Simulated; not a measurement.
# I8Te8, r2SCAN: a self-consistent calculation at fixed positions

Program: an electronic-structure code (development build), plane waves with its own PAW datasets. The cell matches entry 2000148 of the Crystallography Open Database, at 0.985 times its volume per atom.

## Input

Lengths are in Å, energies in eV and positions fractional. Keys for the starting density, mixing and convergence are left out.

```yaml
crystal:
  lattice:
    - [7.98189893, 0.0, 0.0]
    - [-0.01383224, 9.90347567, 0.0]
    - [-1.97454725, -1.79923605, 7.49414828]
  atoms:
    - { symbol: I, position: [0.6905, 0.0676, 0.7003] }
    - { symbol: I, position: [0.3095, 0.9324, 0.2997] }
    - { symbol: I, position: [0.8434, 0.1715, 0.3023] }
    - { symbol: I, position: [0.1566, 0.8285, 0.6977] }
    - { symbol: I, position: [0.319, 0.5664, 0.2882] }
    - { symbol: I, position: [0.681, 0.4336, 0.7118] }
    - { symbol: I, position: [0.1826, 0.4613, 0.7129] }
    - { symbol: I, position: [0.8174, 0.5387, 0.2871] }
    - { symbol: Te, position: [0.0046, 0.1931, 0.0043] }
    - { symbol: Te, position: [0.9954, 0.8069, 0.9957] }
    - { symbol: Te, position: [0.3147, 0.2884, 0.2727] }
    - { symbol: Te, position: [0.6853, 0.7116, 0.7273] }
    - { symbol: Te, position: [0.4776, 0.1999, 0.0008] }
    - { symbol: Te, position: [0.5224, 0.8001, 0.9992] }
    - { symbol: Te, position: [0.1848, 0.1898, 0.731] }
    - { symbol: Te, position: [0.8152, 0.8102, 0.269] }
kpoints:
  mp_grid: { grid: [3, 2, 3], shift: [0.0, 0.0, 0.0] }
magnetization:
  spin_polarized: false
scf:
  occupations: { method: methfessel_paxton, width: 0.0366 }
  lower_state_search: "off"
hamiltonian:
  pseudopotentials: { kind: paw }
  xc: r2scan
basis:
  ecutwfc: 500
```

## Result

- Free energy: -116183.6300 eV per cell, -7261.4769 eV per atom (its zero depends on the PAW datasets)
- Energy extrapolated to zero smearing: -116183.6300 eV per cell
- Valence electrons: 264
- k-points at the start of the run: 10
- Spin: not polarised

Electrons near each atom are the smooth valence density's integral over a sphere (radii in Å: I 1.40, Te 1.40). The spheres may overlap, only waves up to 11 Å⁻¹ are summed, and the values aren't ionic charges.

| Atom | Electrons |
|---|---|
| I 1 | 15.06 |
| I 2 | 15.06 |
| I 3 | 15.06 |
| I 4 | 15.06 |
| I 5 | 15.06 |
| I 6 | 15.06 |
| I 7 | 15.07 |
| I 8 | 15.07 |
| Te 9 | 13.98 |
| Te 10 | 13.98 |
| Te 11 | 14.02 |
| Te 12 | 14.02 |
| Te 13 | 14.02 |
| Te 14 | 14.02 |
| Te 15 | 14.02 |
| Te 16 | 14.02 |

Long-wave Fourier components of the smooth valence density, as its integral over the cell times exp(-iG·r), in electrons:

| h k l | d, Å | Re | Im |
|---|---|---|---|
| 0 1 0 | 9.630 | 7.60 | 0.00 |
| 1 0 0 | 7.718 | 5.92 | 0.00 |
| 0 0 1 | 7.494 | 16.3 | 0.00 |
| 0 1 -1 | 6.724 | 14.8 | 0.00 |
| 1 0 -1 | 6.229 | 1.39 | 0.00 |
| 1 -1 0 | 6.210 | 20.0 | 0.00 |
| 1 1 0 | 5.851 | -9.30 | 0.00 |
| 1 1 -1 | 5.614 | -9.19 | 0.00 |
| 0 1 1 | 5.341 | 20.7 | 0.00 |
| 1 -1 -1 | 4.915 | 9.22 | 0.00 |
| 0 2 0 | 4.815 | -34.1 | 0.00 |
| 1 0 1 | 4.799 | -3.76 | 0.00 |
| 1 -1 1 | 4.658 | 10.3 | 0.00 |
| 0 2 -1 | 4.564 | -37.4 | 0.00 |

This state isn't known to be the ground state.
